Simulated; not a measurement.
# Rh2YSi2, PBE0: a self-consistent calculation at fixed positions

Program: an electronic-structure code (development build), plane waves with its own PAW datasets. The cell is strained, with displaced atoms. It was generated, and needn't be a real material.

## Input

Lengths are in Å, energies in eV and positions fractional. Keys for the starting density, mixing and convergence are left out.

```yaml
crystal:
  lattice:
    - [-0.000862, 3.955144, -0.037653]
    - [3.959078, -0.000862, 0.033635]
    - [1.937722, 2.02347, -4.749586]
  atoms:
    - { symbol: Rh, position: [0.727879, 0.243916, 0.505757], spin: 1.0 }
    - { symbol: Rh, position: [0.251234, 0.731659, 0.506907], spin: -1.0 }
    - { symbol: "Y", position: [0.988151, 0.014586, 0.014453], spin: 0.0 }
    - { symbol: Si, position: [0.341682, 0.414364, 0.256347], spin: 0.0 }
    - { symbol: Si, position: [0.642883, 0.650602, 0.732427], spin: 0.0 }
kpoints:
  mp_grid: { grid: [3, 3, 2], shift: [0, 0, 0] }
magnetization:
  spin_polarized: true
scf:
  occupations: { method: fermi_dirac }
hamiltonian:
  pseudopotentials: { kind: paw }
  xc: pbe0
basis:
  ecutwfc: 420
```

## Result

The hybrid ran on the mesh above. Its free energy and density were then corrected to a 5×5×4 mesh, by adding the change that a PBE run showed between the two meshes.

- Free energy: -17937.6149 eV per cell, -3587.5230 eV per atom (its zero depends on the PAW datasets)
- Valence electrons: 53
- k-points at the start of the run: 10
- Spin: collinear
- Total spin moment of the cell: about -0.1 μB

Electrons near each atom are the smooth valence density's integral over a sphere (radii in Å: Rh 1.40, Y 1.40, Si 1.40). The spheres may overlap, only waves up to 11 Å⁻¹ are summed, and the values aren't ionic charges. The spin moments are the program's own, from other spheres that don't overlap.

| Atom | Electrons | Spin moment, μB |
|---|---|---|
| Rh 1 | 16.98 | -0.01 |
| Rh 2 | 17.03 | -0.01 |
| Y 3 | 8.94 | -0.03 |
| Si 4 | 4.38 | 0.00 |
| Si 5 | 4.44 | 0.00 |

Long-wave Fourier components of the smooth valence density, as its integral over the cell times exp(-iG·r), in electrons:

| h k l | d, Å | Re | Im |
|---|---|---|---|
| 0 0 1 | 4.746 | -20.5 | 0.40 |
| 0 1 0 | 3.676 | 2.97 | -0.15 |
| 1 0 1 | 3.676 | 5.73 | -0.28 |
| 0 1 1 | 3.631 | 5.10 | -0.78 |
| 1 0 0 | 3.626 | 2.59 | 0.26 |
| 1 -1 0 | 2.798 | -13.8 | 1.50 |
| 1 1 1 | 2.797 | -13.7 | -2.85 |
| 1 0 2 | 2.494 | 3.42 | -0.34 |
| 0 1 -1 | 2.493 | 5.63 | -0.13 |
| 0 1 2 | 2.451 | 4.10 | -1.21 |
| 1 0 -1 | 2.448 | 5.98 | 0.80 |
| 1 -1 1 | 2.438 | 21.3 | -0.58 |
| 1 1 2 | 2.412 | 20.9 | 0.36 |
| 1 1 0 | 2.409 | 20.7 | 2.41 |

This state isn't known to be the ground state.
